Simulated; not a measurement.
# Al11Mn4, r2SCAN: a self-consistent calculation at fixed positions

Program: an electronic-structure code (development build), plane waves with its own PAW datasets. The cell is strained, with displaced atoms. It was generated, and needn't be a real material.

## Input

Lengths are in Å, energies in eV and positions fractional. Keys for the starting density, mixing and convergence are left out.

```yaml
crystal:
  lattice:
    - [5.075113, 0.007786, 0.010268]
    - [-2.287912, 8.467465, -0.021137]
    - [-0.904572, -0.196673, 4.957375]
  atoms:
    - { symbol: Al, position: [0.710426, 0.363566, 0.174291] }
    - { symbol: Al, position: [0.286332, 0.627697, 0.819966] }
    - { symbol: Al, position: [0.015276, 0.004802, 0.994411] }
    - { symbol: Al, position: [0.888843, 0.117853, 0.495397] }
    - { symbol: Al, position: [0.106272, 0.88405, 0.505125] }
    - { symbol: Mn, position: [0.856175, 0.400743, 0.68455] }
    - { symbol: Mn, position: [0.154292, 0.608044, 0.306855] }
    - { symbol: Al, position: [0.182835, 0.316403, 0.043144] }
    - { symbol: Al, position: [0.842604, 0.681974, 0.955457] }
    - { symbol: Al, position: [0.53203, 0.123185, 0.84886] }
    - { symbol: Al, position: [0.466735, 0.877697, 0.163547] }
    - { symbol: Mn, position: [0.39917, 0.129526, 0.331394] }
    - { symbol: Mn, position: [0.611422, 0.866946, 0.67229] }
    - { symbol: Al, position: [0.333448, 0.371107, 0.581356] }
    - { symbol: Al, position: [0.670854, 0.631711, 0.425502] }
kpoints:
  mp_grid: { grid: [4, 2, 4], shift: [0.5, 0.0, 0.5] }
magnetization:
  spin_polarized: false
scf:
  occupations: { method: fermi_dirac }
  lower_state_search: "off"
hamiltonian:
  pseudopotentials: { kind: paw }
  xc: r2scan
basis:
  ecutwfc: 500
```

## Result

- Free energy: -21562.4651 eV per cell, -1437.4977 eV per atom (its zero depends on the PAW datasets)
- Energy extrapolated to zero smearing: -21562.3646 eV per cell
- Valence electrons: 93
- k-points at the start of the run: 16
- Spin: not polarised

Electrons near each atom are the smooth valence density's integral over a sphere (radii in Å: Al 1.40, Mn 1.40). The spheres may overlap, only waves up to 11 Å⁻¹ are summed, and the values aren't ionic charges.

| Atom | Electrons |
|---|---|
| Al 1 | 2.39 |
| Al 2 | 2.40 |
| Al 3 | 2.44 |
| Al 4 | 2.33 |
| Al 5 | 2.32 |
| Mn 6 | 14.72 |
| Mn 7 | 14.74 |
| Al 8 | 2.38 |
| Al 9 | 2.39 |
| Al 10 | 2.34 |
| Al 11 | 2.34 |
| Mn 12 | 15.02 |
| Mn 13 | 14.95 |
| Al 14 | 2.40 |
| Al 15 | 2.40 |

Long-wave Fourier components of the smooth valence density, as its integral over the cell times exp(-iG·r), in electrons:

| h k l | d, Å | Re | Im |
|---|---|---|---|
| 0 1 0 | 8.464 | -2.38 | 0.68 |
| 0 0 1 | 4.959 | -20.4 | -0.03 |
| 1 0 0 | 4.820 | -4.91 | -0.06 |
| 1 -1 0 | 4.759 | -24.2 | -0.05 |
| 0 1 -1 | 4.358 | 1.67 | 0.47 |
| 0 2 0 | 4.232 | 4.05 | -0.53 |
| 0 1 1 | 4.204 | -2.56 | -0.31 |
| 1 0 -1 | 3.821 | 32.5 | -1.58 |
| 1 1 0 | 3.783 | -22.0 | 0.65 |
| 1 -1 -1 | 3.738 | 22.9 | -1.14 |
| 1 -2 0 | 3.697 | 35.6 | -0.39 |
| 0 2 -1 | 3.287 | 35.3 | -0.94 |
| 1 1 -1 | 3.273 | -12.4 | 1.77 |
| 1 -1 1 | 3.193 | -6.11 | 1.26 |

This state isn't known to be the ground state.
